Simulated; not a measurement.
# CrO2, r2SCAN0: a self-consistent calculation at fixed positions

Program: an electronic-structure code (development build), plane waves with its own PAW datasets. The cell is a known structure type with other elements put in, then strained and with its atoms displaced. It was generated, and needn't be a real material.

## Input

Lengths are in Å, energies in eV and positions fractional. Keys for the starting density, mixing and convergence are left out.

```yaml
crystal:
  lattice:
    - [-0.013147, 2.410351, 2.43209]
    - [2.390158, 0.030403, 2.38854]
    - [2.419853, 2.396494, 0.000709]
  atoms:
    - { symbol: Cr, position: [0.012262, 0.969379, 0.956575], spin: 3.0 }
    - { symbol: O, position: [0.302814, 0.198971, 0.267519], spin: 0.0 }
    - { symbol: O, position: [0.742282, 0.703086, 0.753961], spin: 0.0 }
kpoints:
  mp_grid: { grid: [6, 7, 6], shift: [0, 0, 0] }
magnetization:
  spin_polarized: true
scf:
  occupations: { method: fermi_dirac }
hamiltonian:
  pseudopotentials: { kind: paw }
  xc: r2scan0
basis:
  ecutwfc: 500
```

## Result

- Free energy: -4516.9217 eV per cell, -1505.6406 eV per atom (its zero depends on the PAW datasets)
- Energy extrapolated to zero smearing: -4516.9217 eV per cell
- Valence electrons: 26
- k-points at the start of the run: 128
- Spin: collinear
- Total spin moment of the cell: about 2.0 μB

Electrons near each atom are the smooth valence density's integral over a sphere (radii in Å: Cr 1.40, O 0.95). The spheres may overlap, only waves up to 11 Å⁻¹ are summed, and the values aren't ionic charges. The spin moments are the program's own, from other spheres that don't overlap.

| Atom | Electrons | Spin moment, μB |
|---|---|---|
| Cr 1 | 13.72 | 2.06 |
| O 2 | 5.74 | -0.23 |
| O 3 | 5.73 | -0.25 |

Long-wave Fourier components of the smooth valence density, as its integral over the cell times exp(-iG·r), in electrons:

| h k l | d, Å | Re | Im |
|---|---|---|---|
| 1 0 0 | 2.802 | 7.12 | -0.45 |
| 1 1 1 | 2.782 | 9.89 | 3.46 |
| 0 0 1 | 2.780 | 8.00 | 2.33 |
| 0 1 0 | 2.735 | 8.53 | 1.68 |
| 0 1 1 | 2.411 | -0.39 | 1.72 |
| 1 1 0 | 2.409 | 0.39 | -0.34 |
| 1 0 1 | 2.388 | 0.44 | 3.06 |
| 1 0 -1 | 1.720 | 9.80 | -2.23 |
| 2 1 1 | 1.712 | 9.50 | 1.49 |
| 1 1 2 | 1.703 | 8.76 | 3.47 |
| 1 -1 0 | 1.691 | 9.20 | -3.38 |
| 1 2 1 | 1.689 | 8.58 | 4.71 |
| 0 1 -1 | 1.681 | 9.49 | 1.23 |
| 2 1 0 | 1.466 | 5.47 | 0.20 |

This state isn't known to be the ground state. A hybrid can settle in a wrong state on a partly filled d or f shell, so these values are doubtful.
